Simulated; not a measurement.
# Cr, r2SCAN: a self-consistent calculation at fixed positions

Program: an electronic-structure code (development build), plane waves with its own PAW datasets. The system is an isolated atom, molecule or cluster in a periodic box.

## Input

Lengths are in Å, energies in eV and positions fractional. Keys for the starting density, mixing and convergence are left out.

```yaml
crystal:
  lattice:
    - [7.566747, 0.0, 0.0]
    - [0.0, 7.566747, 0.0]
    - [0.0, 0.0, 7.566747]
  atoms:
    - { symbol: Cr, position: [0.5, 0.5, 0.5], spin: 6.0 }
kpoints:
  mp_grid: { grid: [1, 1, 1], shift: [0.0, 0.0, 0.0] }
magnetization:
  spin_polarized: true
scf:
  occupations: { method: fermi_dirac }
hamiltonian:
  pseudopotentials: { kind: paw }
  xc: r2scan
basis:
  ecutwfc: 500
```

## Result

- Free energy: -3379.3063 eV per cell, -3379.3063 eV per atom (its zero depends on the PAW datasets)
- Energy extrapolated to zero smearing: -3379.3063 eV per cell
- Valence electrons: 14
- k-points at the start of the run: 1
- Spin: collinear
- Total spin moment of the cell: about 6.0 μB

Electrons near each atom are the smooth valence density's integral over a sphere (radii in Å: Cr 1.40). The spheres may overlap, only waves up to 11 Å⁻¹ are summed, and the values aren't ionic charges. The spin moments are the program's own, from other spheres that don't overlap.

| Atom | Electrons | Spin moment, μB |
|---|---|---|
| Cr 1 | 12.79 | 5.95 |

Long-wave Fourier components of the smooth valence density, as its integral over the cell times exp(-iG·r), in electrons:

| h k l | d, Å | Re | Im |
|---|---|---|---|
| 0 0 1 | 7.567 | -12.9 | 0.00 |
| 0 1 0 | 7.567 | -12.9 | 0.00 |
| 1 0 0 | 7.567 | -12.9 | 0.00 |
| 0 1 1 | 5.351 | 12.1 | 0.00 |
| 0 1 -1 | 5.351 | 12.1 | 0.00 |
| 1 0 1 | 5.351 | 12.1 | 0.00 |
| 1 0 -1 | 5.351 | 12.1 | 0.00 |
| 1 1 0 | 5.351 | 12.1 | 0.00 |
| 1 -1 0 | 5.351 | 12.1 | 0.00 |
| 1 1 1 | 4.369 | -11.4 | 0.00 |
| 1 1 -1 | 4.369 | -11.4 | 0.00 |
| 1 -1 1 | 4.369 | -11.4 | 0.00 |
| 1 -1 -1 | 4.369 | -11.4 | 0.00 |
| 0 0 2 | 3.783 | 10.8 | 0.00 |

This state isn't known to be the ground state.
